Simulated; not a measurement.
# AuN2Cu2, a composed functional: a self-consistent calculation at fixed positions

Program: an electronic-structure code (development build), plane waves with its own PAW datasets. The cell is a known structure type with other elements put in, at an estimated volume. It was generated, and needn't be a real material.

## Input

Lengths are in Å, energies in eV and positions fractional. Keys for the starting density, mixing and convergence are left out.

```yaml
crystal:
  lattice:
    - [0.0, 3.33792, 0.0]
    - [3.33792, 0.0, 0.0]
    - [1.66896, 1.66896, -5.578217]
  atoms:
    - { symbol: Au, position: [0.0, 0.0, 0.0] }
    - { symbol: "N", position: [0.25, 0.75, 0.5] }
    - { symbol: "N", position: [0.75, 0.25, 0.5] }
    - { symbol: Cu, position: [0.344, 0.344, 0.312] }
    - { symbol: Cu, position: [0.656, 0.656, 0.688] }
kpoints:
  mp_grid: { grid: [4, 4, 2], shift: [0, 0, 0] }
magnetization:
  spin_polarized: false
scf:
  occupations: { method: fermi_dirac, width: 0.1471 }
hamiltonian:
  pseudopotentials: { kind: paw }
  xc:
    exchange: pbe
    correlation: pbe
    exx: { coeff: 0.288, omega: 0.153 }
basis:
  ecutwfc: 420
```

## Result

The hybrid ran on the mesh above. Its free energy and density were then corrected to a 6×6×3 mesh, by adding the change that a PBE run showed between the two meshes.

- Free energy: -27160.6616 eV per cell, -5432.1323 eV per atom (its zero depends on the PAW datasets)
- Valence electrons: 67
- k-points at the start of the run: 14
- Spin: not polarised

Electrons near each atom are the smooth valence density's integral over a sphere (radii in Å: Au 1.40, N 1.02, Cu 1.40). The spheres may overlap, only waves up to 11 Å⁻¹ are summed, and the values aren't ionic charges.

| Atom | Electrons |
|---|---|
| Au 1 | 17.65 |
| N 2 | 4.64 |
| N 3 | 4.64 |
| Cu 4 | 19.23 |
| Cu 5 | 19.23 |

Long-wave Fourier components of the smooth valence density, as its integral over the cell times exp(-iG·r), in electrons:

| h k l | d, Å | Re | Im |
|---|---|---|---|
| 0 0 1 | 5.578 | -5.76 | 0.00 |
| 0 1 0 | 3.198 | -4.22 | 0.00 |
| 0 1 1 | 3.198 | -4.22 | 0.00 |
| 1 0 0 | 3.198 | -4.22 | 0.00 |
| 1 0 1 | 3.198 | -4.22 | 0.00 |
| 0 0 2 | 2.789 | -2.89 | 0.00 |
| 0 1 2 | 2.484 | 35.6 | 0.00 |
| 0 1 -1 | 2.484 | 35.6 | 0.00 |
| 1 0 2 | 2.484 | 35.6 | 0.00 |
| 1 0 -1 | 2.484 | 35.6 | 0.00 |
| 1 1 1 | 2.360 | 29.5 | 0.00 |
| 1 -1 0 | 2.360 | 29.5 | 0.00 |
| 1 1 0 | 2.174 | 3.44 | 0.00 |
| 1 1 2 | 2.174 | 3.44 | 0.00 |

This state isn't known to be the ground state.
